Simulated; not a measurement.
# Na2Cu2Se8, r2SCAN: a self-consistent calculation at fixed positions

Program: an electronic-structure code (development build), plane waves with its own PAW datasets. The cell is a known structure type with other elements put in, then strained and with its atoms displaced. It was generated, and needn't be a real material.

## Input

Lengths are in Å, energies in eV and positions fractional. Keys for the starting density, mixing and convergence are left out.

```yaml
crystal:
  lattice:
    - [5.405689, 0.063103, -0.011585]
    - [-2.426141, 6.615044, 0.025111]
    - [-1.155507, -2.879516, 8.539081]
  atoms:
    - { symbol: Na, position: [0.378888, 0.670767, 0.266423] }
    - { symbol: Na, position: [0.631426, 0.340769, 0.738346] }
    - { symbol: Cu, position: [0.255362, 0.006664, 0.005303] }
    - { symbol: Cu, position: [0.734415, 0.986355, 0.98051] }
    - { symbol: Se, position: [0.031996, 0.098689, 0.813529] }
    - { symbol: Se, position: [0.985548, 0.926124, 0.167418] }
    - { symbol: Se, position: [0.688955, 0.283864, 0.137335] }
    - { symbol: Se, position: [0.334589, 0.718001, 0.87756] }
    - { symbol: Se, position: [0.098052, 0.174365, 0.377178] }
    - { symbol: Se, position: [0.906157, 0.809318, 0.631584] }
    - { symbol: Se, position: [0.727779, 0.25031, 0.351866] }
    - { symbol: Se, position: [0.243027, 0.759864, 0.648604] }
kpoints:
  mp_grid: { grid: [4, 3, 2], shift: [0.0, 0.0, 0.0] }
magnetization:
  spin_polarized: false
scf:
  occupations: { method: fermi_dirac, width: 0.0656 }
  lower_state_search: "off"
hamiltonian:
  pseudopotentials: { kind: paw }
  xc: r2scan
basis:
  ecutwfc: 500
```

## Result

- Free energy: -60063.1740 eV per cell, -5005.2645 eV per atom (its zero depends on the PAW datasets)
- Energy extrapolated to zero smearing: -60063.1740 eV per cell
- Valence electrons: 184
- k-points at the start of the run: 14
- Spin: not polarised

Electrons near each atom are the smooth valence density's integral over a sphere (radii in Å: Na 1.40, Cu 1.40, Se 1.40). The spheres may overlap, only waves up to 11 Å⁻¹ are summed, and the values aren't ionic charges.

| Atom | Electrons |
|---|---|
| Na 1 | 8.06 |
| Na 2 | 8.08 |
| Cu 3 | 19.06 |
| Cu 4 | 19.09 |
| Se 5 | 15.47 |
| Se 6 | 15.60 |
| Se 7 | 15.61 |
| Se 8 | 15.45 |
| Se 9 | 15.46 |
| Se 10 | 15.87 |
| Se 11 | 15.61 |
| Se 12 | 15.79 |

Long-wave Fourier components of the smooth valence density, as its integral over the cell times exp(-iG·r), in electrons:

| h k l | d, Å | Re | Im |
|---|---|---|---|
| 0 0 1 | 8.545 | 30.0 | 2.06 |
| 0 1 0 | 6.304 | 58.7 | -0.27 |
| 0 1 -1 | 6.069 | 69.3 | 0.66 |
| 1 0 0 | 4.952 | 23.2 | -0.76 |
| 1 -1 0 | 4.911 | -3.96 | -2.85 |
| 1 0 -1 | 4.807 | -30.9 | -2.41 |
| 0 1 1 | 4.447 | -0.05 | 2.46 |
| 1 -1 1 | 4.277 | -3.09 | 5.15 |
| 0 0 2 | 4.273 | -7.60 | 1.68 |
| 1 -1 -1 | 4.238 | -3.31 | 1.87 |
| 0 1 -2 | 4.206 | -4.35 | 2.93 |
| 1 0 1 | 3.902 | 5.28 | 1.95 |
| 1 0 -2 | 3.697 | -18.4 | 4.09 |
| 1 1 -1 | 3.509 | 10.7 | 0.81 |

This state isn't known to be the ground state.
